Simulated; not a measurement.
# Sb8Zn8, r2SCAN: a self-consistent calculation at fixed positions

Program: an electronic-structure code (development build), plane waves with its own PAW datasets. The cell is a known structure type with other elements put in, at an estimated volume. It was generated, and needn't be a real material.

## Input

Lengths are in Å, energies in eV and positions fractional. Keys for the starting density, mixing and convergence are left out.

```yaml
crystal:
  lattice:
    - [5.989321, 0.0, 0.0]
    - [0.0, 7.680934, 0.0]
    - [0.0, 0.0, 7.978442]
  atoms:
    - { symbol: Sb, position: [0.1382, 0.07269, 0.10084] }
    - { symbol: Sb, position: [0.3618, 0.92731, 0.60084] }
    - { symbol: Sb, position: [0.6382, 0.42731, 0.89916] }
    - { symbol: Sb, position: [0.8618, 0.57269, 0.39916] }
    - { symbol: Sb, position: [0.8618, 0.92731, 0.89916] }
    - { symbol: Sb, position: [0.6382, 0.07269, 0.39916] }
    - { symbol: Sb, position: [0.3618, 0.57269, 0.10084] }
    - { symbol: Sb, position: [0.1382, 0.42731, 0.60084] }
    - { symbol: Zn, position: [0.54145, 0.62021, 0.63546] }
    - { symbol: Zn, position: [0.95855, 0.37979, 0.13546] }
    - { symbol: Zn, position: [0.04145, 0.87979, 0.36454] }
    - { symbol: Zn, position: [0.45855, 0.12021, 0.86454] }
    - { symbol: Zn, position: [0.45855, 0.37979, 0.36454] }
    - { symbol: Zn, position: [0.04145, 0.62021, 0.86454] }
    - { symbol: Zn, position: [0.95855, 0.12021, 0.63546] }
    - { symbol: Zn, position: [0.54145, 0.87979, 0.13546] }
kpoints:
  mp_grid: { grid: [3, 3, 3], shift: [0.5, 0.0, 0.5] }
magnetization:
  spin_polarized: false
scf:
  occupations: { method: cold, width: 0.0195 }
  lower_state_search: "off"
hamiltonian:
  pseudopotentials: { kind: paw }
  xc: r2scan
basis:
  ecutwfc: 500
```

## Result

- Free energy: -78598.0885 eV per cell, -4912.3805 eV per atom (its zero depends on the PAW datasets)
- Energy extrapolated to zero smearing: -78598.0885 eV per cell
- Valence electrons: 216
- k-points at the start of the run: 8
- Spin: not polarised

Electrons near each atom are the smooth valence density's integral over a sphere (radii in Å: Sb 1.40, Zn 1.40). The spheres may overlap, only waves up to 11 Å⁻¹ are summed, and the values aren't ionic charges.

| Atom | Electrons |
|---|---|
| Sb 1 | 13.34 |
| Sb 2 | 13.34 |
| Sb 3 | 13.34 |
| Sb 4 | 13.34 |
| Sb 5 | 13.34 |
| Sb 6 | 13.34 |
| Sb 7 | 13.34 |
| Sb 8 | 13.34 |
| Zn 9 | 11.23 |
| Zn 10 | 11.23 |
| Zn 11 | 11.23 |
| Zn 12 | 11.23 |
| Zn 13 | 11.23 |
| Zn 14 | 11.23 |
| Zn 15 | 11.23 |
| Zn 16 | 11.23 |

Long-wave Fourier components of the smooth valence density, as its integral over the cell times exp(-iG·r), in electrons:

| h k l | d, Å | Re | Im |
|---|---|---|---|
| 1 1 1 | 4.064 | 5.01 | 0.00 |
| 1 1 -1 | 4.064 | 5.01 | 0.00 |
| 1 -1 1 | 4.064 | 5.01 | 0.00 |
| 1 -1 -1 | 4.064 | 5.01 | 0.00 |
| 0 0 2 | 3.989 | 15.8 | 0.00 |
| 0 2 0 | 3.841 | 56.4 | 0.00 |
| 0 2 1 | 3.460 | 17.2 | 0.00 |
| 0 2 -1 | 3.460 | -17.2 | 0.00 |
| 1 0 2 | 3.320 | -38.1 | 0.00 |
| 1 0 -2 | 3.320 | 38.1 | 0.00 |
| 1 1 2 | 3.048 | -64.3 | 0.00 |
| 1 1 -2 | 3.048 | 64.3 | 0.00 |
| 1 -1 2 | 3.048 | 64.3 | 0.00 |
| 1 -1 -2 | 3.048 | -64.3 | 0.00 |

This state isn't known to be the ground state.
